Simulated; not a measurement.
# Na8Au16, r2SCAN: a self-consistent calculation at fixed positions

Program: an electronic-structure code (development build), plane waves with its own PAW datasets. The cell is strained, with displaced atoms. It was generated, and needn't be a real material.

## Input

Lengths are in Å, energies in eV and positions fractional. Keys for the starting density, mixing and convergence are left out.

```yaml
crystal:
  lattice:
    - [-3.874879, 0.008302, 3.875257]
    - [3.899227, -7.868385, 3.883]
    - [3.849051, 7.834815, 3.866034]
  atoms:
    - { symbol: Na, position: [0.016086, 0.996208, 0.003758] }
    - { symbol: Na, position: [0.020272, 0.483173, 0.51653] }
    - { symbol: Na, position: [0.472933, 0.001026, 0.465523] }
    - { symbol: Na, position: [0.55189, 0.514086, 0.01402] }
    - { symbol: Na, position: [0.952172, 0.137056, 0.39861] }
    - { symbol: Na, position: [0.98214, 0.607018, 0.876602] }
    - { symbol: Na, position: [0.501583, 0.141955, 0.878834] }
    - { symbol: Na, position: [0.473333, 0.615079, 0.387426] }
    - { symbol: Au, position: [0.975981, 0.306592, 0.938691] }
    - { symbol: Au, position: [0.999165, 0.820355, 0.437853] }
    - { symbol: Au, position: [0.485499, 0.320977, 0.439711] }
    - { symbol: Au, position: [0.47624, 0.816566, 0.954053] }
    - { symbol: Au, position: [0.207354, 0.32301, 0.184895] }
    - { symbol: Au, position: [0.26831, 0.798565, 0.683749] }
    - { symbol: Au, position: [0.768294, 0.318287, 0.666775] }
    - { symbol: Au, position: [0.749559, 0.786693, 0.17627] }
    - { symbol: Au, position: [0.235327, 0.29444, 0.675857] }
    - { symbol: Au, position: [0.265071, 0.857266, 0.207237] }
    - { symbol: Au, position: [0.739195, 0.312489, 0.158212] }
    - { symbol: Au, position: [0.760292, 0.796222, 0.689728] }
    - { symbol: Au, position: [0.999585, 0.060713, 0.702868] }
    - { symbol: Au, position: [0.976375, 0.552609, 0.173499] }
    - { symbol: Au, position: [0.47717, 0.056928, 0.161836] }
    - { symbol: Au, position: [0.507631, 0.565304, 0.682329] }
kpoints:
  mp_grid: { grid: [4, 2, 2], shift: [0.0, 0.5, 0.0] }
magnetization:
  spin_polarized: false
scf:
  occupations: { method: fermi_dirac }
  lower_state_search: "off"
hamiltonian:
  pseudopotentials: { kind: paw }
  xc: r2scan
basis:
  ecutwfc: 500
```

## Result

- Free energy: -222530.6177 eV per cell, -9272.1091 eV per atom (its zero depends on the PAW datasets)
- Energy extrapolated to zero smearing: -222530.5443 eV per cell
- Valence electrons: 376
- k-points at the start of the run: 8
- Spin: not polarised

Electrons near each atom are the smooth valence density's integral over a sphere (radii in Å: Na 1.40, Au 1.40). The spheres may overlap, only waves up to 11 Å⁻¹ are summed, and the values aren't ionic charges.

| Atom | Electrons |
|---|---|
| Na 1 | 8.32 |
| Na 2 | 8.36 |
| Na 3 | 8.36 |
| Na 4 | 8.40 |
| Na 5 | 8.34 |
| Na 6 | 8.31 |
| Na 7 | 8.31 |
| Na 8 | 8.30 |
| Au 9 | 18.14 |
| Au 10 | 17.88 |
| Au 11 | 17.94 |
| Au 12 | 18.07 |
| Au 13 | 18.01 |
| Au 14 | 17.95 |
| Au 15 | 18.00 |
| Au 16 | 17.99 |
| Au 17 | 17.97 |
| Au 18 | 18.11 |
| Au 19 | 18.10 |
| Au 20 | 17.94 |
| Au 21 | 17.94 |
| Au 22 | 18.09 |
| Au 23 | 18.11 |
| Au 24 | 18.03 |

Long-wave Fourier components of the smooth valence density, as its integral over the cell times exp(-iG·r), in electrons:

| h k l | d, Å | Re | Im |
|---|---|---|---|
| 0 1 0 | 9.012 | -2.45 | -2.95 |
| 0 0 1 | 8.961 | 3.56 | -0.13 |
| 0 1 -1 | 7.851 | 2.85 | 2.58 |
| 1 0 0 | 5.480 | 4.40 | 1.57 |
| 0 1 1 | 5.479 | 4.06 | -4.06 |
| 0 2 -1 | 4.734 | -7.76 | 9.06 |
| 0 1 -2 | 4.712 | 0.41 | -18.9 |
| 1 -1 0 | 4.686 | -2.64 | -4.84 |
| 1 1 0 | 4.679 | -3.03 | -26.1 |
| 1 0 1 | 4.679 | -3.21 | 15.2 |
| 1 0 -1 | 4.671 | 2.80 | 4.02 |
| 0 2 0 | 4.506 | -50.9 | 55.4 |
| 1 -1 1 | 4.500 | -62.3 | 43.9 |
| 1 1 -1 | 4.487 | -53.5 | -65.9 |

This state isn't known to be the ground state.
